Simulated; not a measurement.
# Ti2O2Cl2H2, PBE: a self-consistent calculation at fixed positions

Program: an electronic-structure code (development build), plane waves with its own PAW datasets. The cell is a known structure type with other elements put in, at an estimated volume. It was generated, and needn't be a real material.

## Input

Lengths are in Å, energies in eV and positions fractional. Keys for the starting density, mixing and convergence are left out.

```yaml
crystal:
  lattice:
    - [3.42651642, 0.0, 0.0]
    - [-1.71325821, 2.96745077, 0.0]
    - [0.0, 0.0, 9.56531817]
  atoms:
    - { symbol: Ti, position: [0.3333, 0.6667, 0.00791], spin: 1, spin_axis: [0.44721, 0.0, 0.89443] }
    - { symbol: Ti, position: [0.6666, 0.3333, 0.50791], spin: 1, spin_axis: [0.44721, 0.0, -0.89443] }
    - { symbol: O, position: [0.0, 0.0, 0.0892] }
    - { symbol: O, position: [0.0, 0.0, 0.5892] }
    - { symbol: Cl, position: [0.3333, 0.6667, 0.3433] }
    - { symbol: Cl, position: [0.6666, 0.3333, 0.8433] }
    - { symbol: H, position: [0.0, 0.0, 0.18] }
    - { symbol: H, position: [0.0, 0.0, 0.68] }
kpoints:
  mp_grid: { grid: [6, 6, 2], shift: [0.0, 0.0, 0.0] }
magnetization:
  noncollinear: true
  spin_orbit: false
scf:
  occupations: { method: fermi_dirac }
hamiltonian:
  pseudopotentials: { kind: paw }
  xc: pbe
basis:
  ecutwfc: 420
```

## Result

- Free energy: -8329.9988 eV per cell, -1041.2498 eV per atom (its zero depends on the PAW datasets)
- Energy extrapolated to zero smearing: -8329.9087 eV per cell
- Valence electrons: 52
- k-points at the start of the run: 26
- Spin: spinor wavefunctions
- Total spin moment of the cell: about (0.1, 0.0, 0.0) μB

Electrons near each atom are the smooth valence density's integral over a sphere (radii in Å: Ti 1.40, O 0.95, Cl 1.28, H 0.66). The spheres may overlap, only waves up to 11 Å⁻¹ are summed, and the values aren't ionic charges. The spin moments are the program's own, under a smooth weight round each atom that overlaps its neighbours', so an atom can show some of a neighbour's spin and they needn't add up to the total.

| Atom | Electrons | Spin moment (x, y, z), μB |
|---|---|---|
| Ti 1 | 11.07 | 0.02, 0.00, 1.38 |
| Ti 2 | 11.07 | 0.02, 0.00, -1.38 |
| O 3 | 6.01 | 0.00, 0.00, 0.19 |
| O 4 | 6.01 | 0.00, 0.00, -0.19 |
| Cl 5 | 6.34 | 0.00, 0.00, -0.06 |
| Cl 6 | 6.34 | 0.00, 0.00, 0.06 |
| H 7 | 1.36 | 0.00, 0.00, 0.06 |
| H 8 | 1.36 | 0.00, 0.00, -0.06 |

Long-wave Fourier components of the smooth valence density, as its integral over the cell times exp(-iG·r), in electrons:

| h k l | d, Å | Re | Im |
|---|---|---|---|
| 0 0 2 | 4.783 | 18.6 | -2.88 |
| 0 1 0 | 2.967 | -0.81 | 0.00 |
| 1 0 0 | 2.967 | -0.82 | 0.00 |
| 1 -1 0 | 2.967 | -0.82 | 0.00 |
| 0 1 1 | 2.834 | 5.25 | 9.10 |
| 0 1 -1 | 2.834 | -5.25 | 9.10 |
| 1 0 1 | 2.834 | -5.24 | -9.10 |
| 1 0 -1 | 2.834 | 5.25 | -9.10 |
| 1 -1 1 | 2.834 | 5.24 | 9.10 |
| 1 -1 -1 | 2.834 | -5.25 | 9.10 |
| 0 1 2 | 2.522 | -2.42 | -9.66 |
| 0 1 -2 | 2.522 | -2.42 | 9.66 |
| 1 0 2 | 2.522 | -2.43 | -9.67 |
| 1 0 -2 | 2.522 | -2.43 | 9.66 |

This state isn't known to be the ground state.
